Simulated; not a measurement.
# K3Ho, a composed functional: a self-consistent calculation at fixed positions

Program: an electronic-structure code (development build), plane waves with its own PAW datasets. The cell is a known structure type with other elements put in, then strained and with its atoms displaced. It was generated, and needn't be a real material.

## Input

Lengths are in Å, energies in eV and positions fractional. Keys for the starting density, mixing and convergence are left out.

```yaml
crystal:
  lattice:
    - [0.094318, 4.114198, 4.332166]
    - [4.330707, 0.038107, 4.388377]
    - [4.351551, 4.191253, 0.017263]
  atoms:
    - { symbol: K, position: [0.503816, 0.511391, 0.478731] }
    - { symbol: K, position: [0.723241, 0.762803, 0.726363] }
    - { symbol: Ho, position: [0.022578, 0.974272, 0.992302] }
    - { symbol: K, position: [0.224564, 0.255215, 0.261488] }
kpoints:
  mp_grid: { grid: [4, 4, 4], shift: [0.5, 0.0, 0.0] }
magnetization:
  spin_polarized: false
scf:
  occupations: { method: methfessel_paxton, width: 0.0146 }
hamiltonian:
  pseudopotentials: { kind: paw }
  xc: { exchange: r2scan, correlation: pbe }
basis:
  ecutwfc: 500
```

## Result

- Free energy: -15949.9028 eV per cell, -3987.4757 eV per atom (its zero depends on the PAW datasets)
- Energy extrapolated to zero smearing: -15949.9024 eV per cell
- Valence electrons: 48
- k-points at the start of the run: 32
- Spin: not polarised

Electrons near each atom are the smooth valence density's integral over a sphere (radii in Å: K 1.40, Ho 1.40). The spheres may overlap, only waves up to 11 Å⁻¹ are summed, and the values aren't ionic charges.

| Atom | Electrons |
|---|---|
| K 1 | 7.88 |
| K 2 | 7.90 |
| Ho 3 | 18.84 |
| K 4 | 7.90 |

Long-wave Fourier components of the smooth valence density, as its integral over the cell times exp(-iG·r), in electrons:

| h k l | d, Å | Re | Im |
|---|---|---|---|
| 1 1 1 | 4.972 | 11.5 | 1.09 |
| 0 0 1 | 4.949 | 8.90 | -0.13 |
| 0 1 0 | 4.911 | 10.4 | 3.23 |
| 1 0 0 | 4.827 | 10.0 | -2.27 |
| 1 1 0 | 4.351 | 10.0 | -1.62 |
| 0 1 1 | 4.292 | 9.60 | 3.99 |
| 1 0 1 | 4.132 | 10.0 | -3.26 |
| 1 2 1 | 3.082 | 28.7 | 3.89 |
| 1 0 -1 | 3.030 | 28.3 | -2.13 |
| 1 1 2 | 3.019 | 28.2 | 4.25 |
| 0 1 -1 | 3.011 | 28.4 | -0.42 |
| 2 1 1 | 2.982 | 27.9 | 2.08 |
| 1 -1 0 | 2.937 | 27.3 | -1.64 |
| 1 2 0 | 2.620 | 7.43 | 2.95 |

This state isn't known to be the ground state.
